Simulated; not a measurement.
# S4GeHgCu2, r2SCAN: a self-consistent calculation at fixed positions

Program: an electronic-structure code (development build), plane waves with its own PAW datasets. The cell is strained, with displaced atoms. It was generated, and needn't be a real material.

## Input

Lengths are in Å, energies in eV and positions fractional. Keys for the starting density, mixing and convergence are left out.

```yaml
crystal:
  lattice:
    - [0.036375, 5.378432, -0.0027]
    - [5.380855, 0.036375, -0.003589]
    - [2.712063, 2.709997, -5.113135]
  atoms:
    - { symbol: S, position: [0.407603, 0.394322, 0.735487] }
    - { symbol: S, position: [0.585401, 0.132806, 0.28717] }
    - { symbol: S, position: [0.851573, 0.854898, 0.751274] }
    - { symbol: S, position: [0.145086, 0.621671, 0.249429] }
    - { symbol: Ge, position: [0.495254, 0.482509, 0.008092] }
    - { symbol: Hg, position: [0.987228, 0.016512, 0.00373] }
    - { symbol: Cu, position: [0.739616, 0.245645, 0.509032] }
    - { symbol: Cu, position: [0.23796, 0.745472, 0.514251] }
kpoints:
  mp_grid: { grid: [4, 4, 4], shift: [0.0, 0.0, 0.5] }
magnetization:
  spin_polarized: false
scf:
  occupations: { method: fermi_dirac }
  lower_state_search: "off"
hamiltonian:
  pseudopotentials: { kind: paw }
  xc: r2scan
basis:
  ecutwfc: 500
```

## Result

- Free energy: -35019.0300 eV per cell, -4377.3788 eV per atom (its zero depends on the PAW datasets)
- Energy extrapolated to zero smearing: -35019.0297 eV per cell
- Valence electrons: 96
- k-points at the start of the run: 32
- Spin: not polarised

Electrons near each atom are the smooth valence density's integral over a sphere (radii in Å: S 1.32, Ge 1.40, Hg 1.40, Cu 1.40). The spheres may overlap, only waves up to 11 Å⁻¹ are summed, and the values aren't ionic charges.

| Atom | Electrons |
|---|---|
| S 1 | 5.63 |
| S 2 | 5.62 |
| S 3 | 5.57 |
| S 4 | 5.54 |
| Ge 5 | 13.48 |
| Hg 6 | 18.80 |
| Cu 7 | 18.97 |
| Cu 8 | 18.90 |

Long-wave Fourier components of the smooth valence density, as the integral over the cell of the density times exp(-iG·r), in electrons:

| h k l | d, Å | Re | Im |
|---|---|---|---|
| 0 0 1 | 5.110 | -7.02 | 1.62 |
| 0 1 1 | 4.764 | 2.74 | -2.12 |
| 1 0 1 | 4.761 | 3.80 | 0.83 |
| 0 1 0 | 4.758 | 3.60 | -2.38 |
| 1 0 0 | 4.757 | 2.65 | 0.85 |
| 1 1 1 | 3.830 | -6.42 | -1.15 |
| 1 -1 0 | 3.778 | -6.68 | -0.28 |
| 1 1 2 | 3.067 | 51.1 | -12.6 |
| 1 1 0 | 3.062 | 51.5 | 14.5 |
| 1 -1 -1 | 3.038 | 51.7 | -4.55 |
| 1 -1 1 | 3.038 | 51.5 | 10.6 |
| 0 1 2 | 2.880 | 4.77 | -1.40 |
| 1 0 2 | 2.879 | 2.12 | 0.74 |
| 1 0 -1 | 2.877 | 4.11 | 0.28 |

This state isn't known to be the ground state.
